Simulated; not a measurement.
# Li4Si2O6, LDA: a self-consistent calculation at fixed positions

Program: an electronic-structure code (development build), plane waves with its own PAW datasets. The cell is a slab in vacuum. It was generated, and needn't be a real material.

## Input

Lengths are in Å, energies in eV and positions fractional. Keys for the starting density, mixing and convergence are left out.

```yaml
crystal:
  lattice:
    - [5.422322, 0.0, 0.0]
    - [0.071953, -4.854912, 0.0]
    - [0.0, 0.0, 20.43422449]
  atoms:
    - { symbol: Li, position: [0.441247, 0.980296, 0.42595374] }
    - { symbol: Li, position: [0.211455, 0.536271, 0.50544706] }
    - { symbol: Li, position: [0.890933, 0.033624, 0.49444622] }
    - { symbol: Li, position: [0.682632, 0.502241, 0.41949253] }
    - { symbol: Si, position: [0.708959, 0.514594, 0.58403119] }
    - { symbol: Si, position: [0.371365, 0.96457, 0.57948595] }
    - { symbol: O, position: [0.379229, 0.593424, 0.41959433] }
    - { symbol: O, position: [0.272088, 0.060508, 0.51193284] }
    - { symbol: O, position: [0.886451, 0.583352, 0.51188089] }
    - { symbol: O, position: [0.766113, 0.070917, 0.41596881] }
    - { symbol: O, position: [0.673017, 0.146633, 0.57074018] }
    - { symbol: O, position: [0.440477, 0.640957, 0.5782875] }
kpoints:
  mp_grid: { grid: [4, 4, 1], shift: [0.0, 0.0, 0.0] }
magnetization:
  spin_polarized: false
scf:
  occupations: { method: fermi_dirac, width: 0.0281 }
  lower_state_search: "off"
hamiltonian:
  pseudopotentials: { kind: paw }
  xc: lda
efield:
  axis: 3
  dipole_correction: true
  amplitude: 0.264
basis:
  ecutwfc: 420
```

## Result

- Free energy: -5355.5517 eV per cell, -446.2960 eV per atom (its zero depends on the PAW datasets)
- Energy extrapolated to zero smearing: -5355.5228 eV per cell
- Valence electrons: 56
- k-points at the start of the run: 10
- Spin: not polarised

Electrons near each atom are the smooth valence density's integral over a sphere (radii in Å: Li 1.40, Si 1.40, O 0.95). The spheres may overlap, only waves up to 11 Å⁻¹ are summed, and the values aren't ionic charges.

| Atom | Electrons |
|---|---|
| Li 1 | 3.51 |
| Li 2 | 3.68 |
| Li 3 | 3.68 |
| Li 4 | 3.53 |
| Si 5 | 5.06 |
| Si 6 | 5.76 |
| O 7 | 5.44 |
| O 8 | 5.77 |
| O 9 | 5.61 |
| O 10 | 5.42 |
| O 11 | 5.66 |
| O 12 | 5.98 |

Long-wave Fourier components of the smooth valence density, as its integral over the cell times exp(-iG·r), in electrons:

| h k l | d, Å | Re | Im |
|---|---|---|---|
| 0 0 1 | 20.434 | -50.8 | 1.27 |
| 0 0 2 | 10.217 | 37.0 | -2.23 |
| 0 0 3 | 6.811 | -19.3 | 2.92 |
| 1 0 0 | 5.422 | -10.8 | 3.86 |
| 1 0 1 | 5.240 | 9.14 | -4.23 |
| 1 0 -1 | 5.240 | 8.42 | -1.82 |
| 0 0 4 | 5.109 | 2.95 | -3.65 |
| 0 1 0 | 4.855 | 0.61 | 2.26 |
| 1 0 2 | 4.789 | -3.98 | 2.80 |
| 1 0 -2 | 4.789 | -2.84 | -1.14 |
| 0 1 1 | 4.723 | -0.72 | -2.57 |
| 0 1 -1 | 4.723 | -0.58 | -1.40 |
| 0 1 2 | 4.385 | 0.75 | 2.19 |
| 0 1 -2 | 4.385 | 0.73 | 0.34 |

This state isn't known to be the ground state.
